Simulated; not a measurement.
# Bi4I4S4, r2SCAN: a self-consistent calculation at fixed positions

Program: an electronic-structure code (development build), plane waves with its own PAW datasets. The cell is a slab in vacuum. It was generated, and needn't be a real material.

## Input

Lengths are in Å, energies in eV and positions fractional. Keys for the starting density, mixing and convergence are left out.

```yaml
crystal:
  lattice:
    - [4.294775, 0.0, 0.0]
    - [0.656623, -8.672674, 0.0]
    - [0.0, 0.0, 19.840259]
  atoms:
    - { symbol: Bi, position: [0.273774, 0.85098, 0.07218] }
    - { symbol: Bi, position: [0.747214, 0.609923, 0.313752] }
    - { symbol: Bi, position: [0.256619, 0.357592, 0.460165] }
    - { symbol: Bi, position: [0.789926, 0.145407, 0.207931] }
    - { symbol: I, position: [0.65409, 0.041458, 0.46684] }
    - { symbol: I, position: [0.162646, 0.457265, 0.231742] }
    - { symbol: I, position: [0.748378, 0.51013, 0.053995] }
    - { symbol: I, position: [0.31344, 0.994511, 0.303319] }
    - { symbol: S, position: [0.189442, 0.166506, 0.107827] }
    - { symbol: S, position: [0.782396, 0.326197, 0.362692] }
    - { symbol: S, position: [0.276168, 0.626436, 0.437466] }
    - { symbol: S, position: [0.748836, 0.858808, 0.168767] }
kpoints:
  mp_grid: { grid: [4, 2, 1], shift: [0.0, 0.0, 0.0] }
magnetization:
  spin_polarized: false
scf:
  occupations: { method: fermi_dirac }
  lower_state_search: "off"
hamiltonian:
  pseudopotentials: { kind: paw }
  xc: r2scan
basis:
  ecutwfc: 500
```

## Result

- Free energy: -83380.2466 eV per cell, -6948.3539 eV per atom (its zero depends on the PAW datasets)
- Energy extrapolated to zero smearing: -83380.2089 eV per cell
- Valence electrons: 152
- k-points at the start of the run: 6
- Spin: not polarised

Electrons near each atom are the smooth valence density's integral over a sphere (radii in Å: Bi 1.40, I 1.40, S 1.32). The spheres may overlap, only waves up to 11 Å⁻¹ are summed, and the values aren't ionic charges.

| Atom | Electrons |
|---|---|
| Bi 1 | 12.51 |
| Bi 2 | 12.64 |
| Bi 3 | 12.68 |
| Bi 4 | 12.63 |
| I 5 | 15.06 |
| I 6 | 15.14 |
| I 7 | 15.02 |
| I 8 | 15.06 |
| S 9 | 5.16 |
| S 10 | 5.20 |
| S 11 | 5.24 |
| S 12 | 5.16 |

Long-wave Fourier components of the smooth valence density, as its integral over the cell times exp(-iG·r), in electrons:

| h k l | d, Å | Re | Im |
|---|---|---|---|
| 0 0 1 | 19.840 | -8.94 | -94.9 |
| 0 0 2 | 9.920 | -0.36 | 0.69 |
| 0 1 0 | 8.673 | -2.72 | -9.94 |
| 0 1 1 | 7.947 | -12.4 | 16.8 |
| 0 1 -1 | 7.947 | -0.75 | 14.5 |
| 0 0 3 | 6.613 | -5.58 | -19.1 |
| 0 1 2 | 6.529 | 2.15 | -1.26 |
| 0 1 -2 | 6.529 | -5.57 | 4.43 |
| 0 1 3 | 5.259 | -7.69 | 21.5 |
| 0 1 -3 | 5.259 | -19.2 | 19.3 |
| 0 0 4 | 4.960 | 25.7 | -8.21 |
| 0 2 0 | 4.336 | 36.8 | -1.56 |
| 0 1 4 | 4.306 | 20.5 | -5.58 |
| 0 1 -4 | 4.306 | -31.2 | -15.5 |

This state isn't known to be the ground state.
